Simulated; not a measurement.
# K2Yb2B2S8, PBE: a self-consistent calculation at fixed positions

Program: an electronic-structure code (development build), plane waves with its own PAW datasets. The cell is a known structure type with other elements put in, then strained and with its atoms displaced. It was generated, and needn't be a real material.

## Input

Lengths are in Å, energies in eV and positions fractional. Keys for the starting density, mixing and convergence are left out.

```yaml
crystal:
  lattice:
    - [6.068907, -0.000761, 0.003994]
    - [-0.00079, 6.433469, 0.02487]
    - [-2.551841, 0.031223, 7.819261]
  atoms:
    - { symbol: K, position: [0.267481, 0.17943, 0.058258] }
    - { symbol: K, position: [0.719714, 0.68821, 0.93361] }
    - { symbol: Yb, position: [0.233403, 0.155833, 0.558264] }
    - { symbol: Yb, position: [0.772008, 0.651476, 0.466582] }
    - { symbol: B, position: [0.202539, 0.684189, 0.320329] }
    - { symbol: B, position: [0.784953, 0.21118, 0.673016] }
    - { symbol: S, position: [0.022911, 0.441011, 0.300985] }
    - { symbol: S, position: [0.963615, 0.949998, 0.694626] }
    - { symbol: S, position: [0.968815, 0.935427, 0.27583] }
    - { symbol: S, position: [0.030826, 0.432228, 0.716204] }
    - { symbol: S, position: [0.606563, 0.19641, 0.825617] }
    - { symbol: S, position: [0.398659, 0.706707, 0.173538] }
    - { symbol: S, position: [0.431407, 0.766748, 0.571116] }
    - { symbol: S, position: [0.584444, 0.272954, 0.429883] }
kpoints:
  mp_grid: { grid: [3, 3, 3], shift: [0.5, 0.5, 0.0] }
magnetization:
  spin_polarized: false
scf:
  occupations: { method: fermi_dirac, width: 0.0582 }
  lower_state_search: "off"
hamiltonian:
  pseudopotentials: { kind: paw }
  xc: pbe
basis:
  ecutwfc: 420
```

## Result

- Free energy: -38206.4736 eV per cell, -2729.0338 eV per atom (its zero depends on the PAW datasets)
- Energy extrapolated to zero smearing: -38206.3630 eV per cell
- Valence electrons: 120
- k-points at the start of the run: 14
- Spin: not polarised

Electrons near each atom are the smooth valence density's integral over a sphere (radii in Å: K 1.40, Yb 1.40, B 1.15, S 1.32). The spheres may overlap, only waves up to 11 Å⁻¹ are summed, and the values aren't ionic charges.

| Atom | Electrons |
|---|---|
| K 1 | 7.84 |
| K 2 | 7.84 |
| Yb 3 | 22.09 |
| Yb 4 | 22.14 |
| B 5 | 2.90 |
| B 6 | 3.03 |
| S 7 | 5.45 |
| S 8 | 5.43 |
| S 9 | 5.28 |
| S 10 | 5.44 |
| S 11 | 5.42 |
| S 12 | 5.34 |
| S 13 | 5.32 |
| S 14 | 5.36 |

Long-wave Fourier components of the smooth valence density, as its integral over the cell times exp(-iG·r), in electrons:

| h k l | d, Å | Re | Im |
|---|---|---|---|
| 0 0 1 | 7.821 | -40.4 | 3.61 |
| 0 1 0 | 6.433 | -0.23 | -0.53 |
| 1 0 0 | 5.771 | 6.82 | 0.85 |
| 1 0 -1 | 5.534 | -7.22 | -1.17 |
| 0 1 1 | 4.987 | 14.6 | 8.28 |
| 0 1 -1 | 4.949 | -11.0 | -8.45 |
| 1 1 0 | 4.300 | -32.9 | -22.5 |
| 1 -1 0 | 4.291 | 32.1 | -21.4 |
| 1 -1 -1 | 4.202 | -16.8 | 14.7 |
| 1 1 -1 | 4.188 | 15.4 | 18.7 |
| 1 0 1 | 4.079 | -6.80 | -1.78 |
| 0 0 2 | 3.910 | 25.0 | -5.10 |
| 1 0 -2 | 3.835 | 20.4 | 3.39 |
| 1 1 1 | 3.454 | 18.7 | 10.9 |

This state isn't known to be the ground state.
